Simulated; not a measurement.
# Ho3Ag3Ge3, r2SCAN: a self-consistent calculation at fixed positions

Program: an electronic-structure code (development build), plane waves with its own PAW datasets. The cell is strained, with displaced atoms. It was generated, and needn't be a real material.

## Input

Lengths are in Å, energies in eV and positions fractional. Keys for the starting density, mixing and convergence are left out.

```yaml
crystal:
  lattice:
    - [7.1431, 0.010971, -0.015652]
    - [-3.562048, 5.885451, 0.157921]
    - [-0.009247, 0.102391, 4.110573]
  atoms:
    - { symbol: Ho, position: [0.593777, 0.997395, 0.966549], spin: 4.0 }
    - { symbol: Ho, position: [0.420851, 0.421982, 0.984633], spin: 4.0 }
    - { symbol: Ho, position: [0.028356, 0.584231, 0.008468], spin: 4.0 }
    - { symbol: Ag, position: [0.349135, 0.711409, 0.546721], spin: 0.0 }
    - { symbol: Ag, position: [0.666616, 0.306988, 0.483211], spin: 0.0 }
    - { symbol: Ag, position: [0.996463, 0.99518, 0.990524], spin: 0.0 }
    - { symbol: Ge, position: [0.184403, 0.979011, 0.510661], spin: 0.0 }
    - { symbol: Ge, position: [0.705672, 0.749205, 0.536457], spin: 0.0 }
    - { symbol: Ge, position: [0.004559, 0.206873, 0.503368], spin: 0.0 }
kpoints:
  mp_grid: { grid: [3, 3, 5], shift: [0.0, 0.0, 0.0] }
magnetization:
  spin_polarized: true
scf:
  occupations: { method: fermi_dirac, width: 0.1076 }
hamiltonian:
  pseudopotentials: { kind: paw }
  xc: r2scan
basis:
  ecutwfc: 500
```

## Result

- Free energy: -69717.6031 eV per cell, -7746.4003 eV per atom (its zero depends on the PAW datasets)
- Energy extrapolated to zero smearing: -69717.4553 eV per cell
- Valence electrons: 162
- k-points at the start of the run: 23
- Spin: collinear
- Total spin moment of the cell: about 11.4 μB

Electrons near each atom are the smooth valence density's integral over a sphere (radii in Å: Ho 1.40, Ag 1.40, Ge 1.40). The spheres may overlap, only waves up to 11 Å⁻¹ are summed, and the values aren't ionic charges. The spin moments are the program's own, from other spheres that don't overlap.

| Atom | Electrons | Spin moment, μB |
|---|---|---|
| Ho 1 | 19.04 | 3.74 |
| Ho 2 | 18.91 | 3.72 |
| Ho 3 | 18.93 | 3.67 |
| Ag 4 | 18.55 | 0.00 |
| Ag 5 | 18.28 | 0.01 |
| Ag 6 | 18.56 | -0.01 |
| Ge 7 | 13.22 | -0.01 |
| Ge 8 | 13.19 | -0.01 |
| Ge 9 | 13.21 | -0.01 |

Long-wave Fourier components of the smooth valence density, as its integral over the cell times exp(-iG·r), in electrons:

| h k l | d, Å | Re | Im |
|---|---|---|---|
| 1 0 0 | 6.116 | -0.71 | -0.28 |
| 1 -1 0 | 6.098 | 0.43 | 7.30 |
| 0 1 0 | 5.885 | 8.94 | 4.13 |
| 0 0 1 | 4.107 | -0.05 | 11.3 |
| 2 -1 0 | 3.571 | 9.32 | -12.4 |
| 1 -1 -1 | 3.454 | 10.8 | -0.31 |
| 0 1 1 | 3.450 | -9.12 | 3.38 |
| 1 0 1 | 3.445 | 7.89 | -7.94 |
| 1 1 0 | 3.444 | 22.8 | 5.62 |
| 1 -2 0 | 3.434 | 19.2 | 13.0 |
| 1 0 -1 | 3.375 | 4.44 | 3.12 |
| 1 -1 1 | 3.360 | -2.01 | 2.32 |
| 0 1 -1 | 3.291 | 3.91 | -3.70 |
| 2 0 0 | 3.058 | 22.4 | -17.4 |

This state isn't known to be the ground state. An open f shell has many self-consistent states, and a run often ends in a higher one.
